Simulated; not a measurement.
# Au2NSn, PBE: a self-consistent calculation at fixed positions

Program: an electronic-structure code (development build), plane waves with its own PAW datasets. The cell is a known structure type with other elements put in, then strained and with its atoms displaced. It was generated, and needn't be a real material.

## Input

Lengths are in Å, energies in eV and positions fractional. Keys for the starting density, mixing and convergence are left out.

```yaml
crystal:
  lattice:
    - [-0.017902, 3.260662, 3.299749]
    - [3.298071, -0.038352, 3.320199]
    - [3.270096, 3.253138, -0.010377]
  atoms:
    - { symbol: Au, position: [0.258295, 0.246316, 0.252953] }
    - { symbol: Au, position: [0.779186, 0.720452, 0.737457] }
    - { symbol: "N", position: [0.503377, 0.494786, 0.500065] }
    - { symbol: Sn, position: [0.005611, 0.993609, 0.995198] }
kpoints:
  mp_grid: { grid: [5, 5, 5], shift: [0.0, 0.0, 0.5] }
magnetization:
  spin_polarized: false
scf:
  occupations: { method: fermi_dirac }
  lower_state_search: "off"
hamiltonian:
  pseudopotentials: { kind: paw }
  xc: pbe
basis:
  ecutwfc: 420
```

## Result

- Free energy: -32702.6718 eV per cell, -8175.6679 eV per atom (its zero depends on the PAW datasets)
- Energy extrapolated to zero smearing: -32702.6476 eV per cell
- Valence electrons: 57
- k-points at the start of the run: 63
- Spin: not polarised

Electrons near each atom are the smooth valence density's integral over a sphere (radii in Å: Au 1.40, N 1.02, Sn 1.40). The spheres may overlap, only waves up to 11 Å⁻¹ are summed, and the values aren't ionic charges.

| Atom | Electrons |
|---|---|
| Au 1 | 17.72 |
| Au 2 | 17.72 |
| N 3 | 4.26 |
| Sn 4 | 12.23 |

Long-wave Fourier components of the smooth valence density, as its integral over the cell times exp(-iG·r), in electrons:

| h k l | d, Å | Re | Im |
|---|---|---|---|
| 0 1 0 | 3.838 | 3.51 | 0.02 |
| 1 0 0 | 3.806 | 7.54 | -0.47 |
| 0 0 1 | 3.794 | 4.37 | 0.25 |
| 1 1 1 | 3.778 | 7.47 | 0.32 |
| 1 1 0 | 3.315 | -13.0 | 0.42 |
| 0 1 1 | 3.293 | -12.5 | -2.63 |
| 1 0 1 | 3.276 | -12.8 | 2.08 |
| 0 1 -1 | 2.341 | 26.6 | 1.48 |
| 1 2 1 | 2.340 | 26.3 | 2.72 |
| 1 -1 0 | 2.339 | 26.0 | -4.51 |
| 1 0 -1 | 2.333 | 26.2 | -3.08 |
| 2 1 1 | 2.319 | 26.3 | -1.81 |
| 1 1 2 | 2.306 | 26.0 | 1.25 |
| 1 2 0 | 2.005 | 4.67 | 0.28 |

This state isn't known to be the ground state.
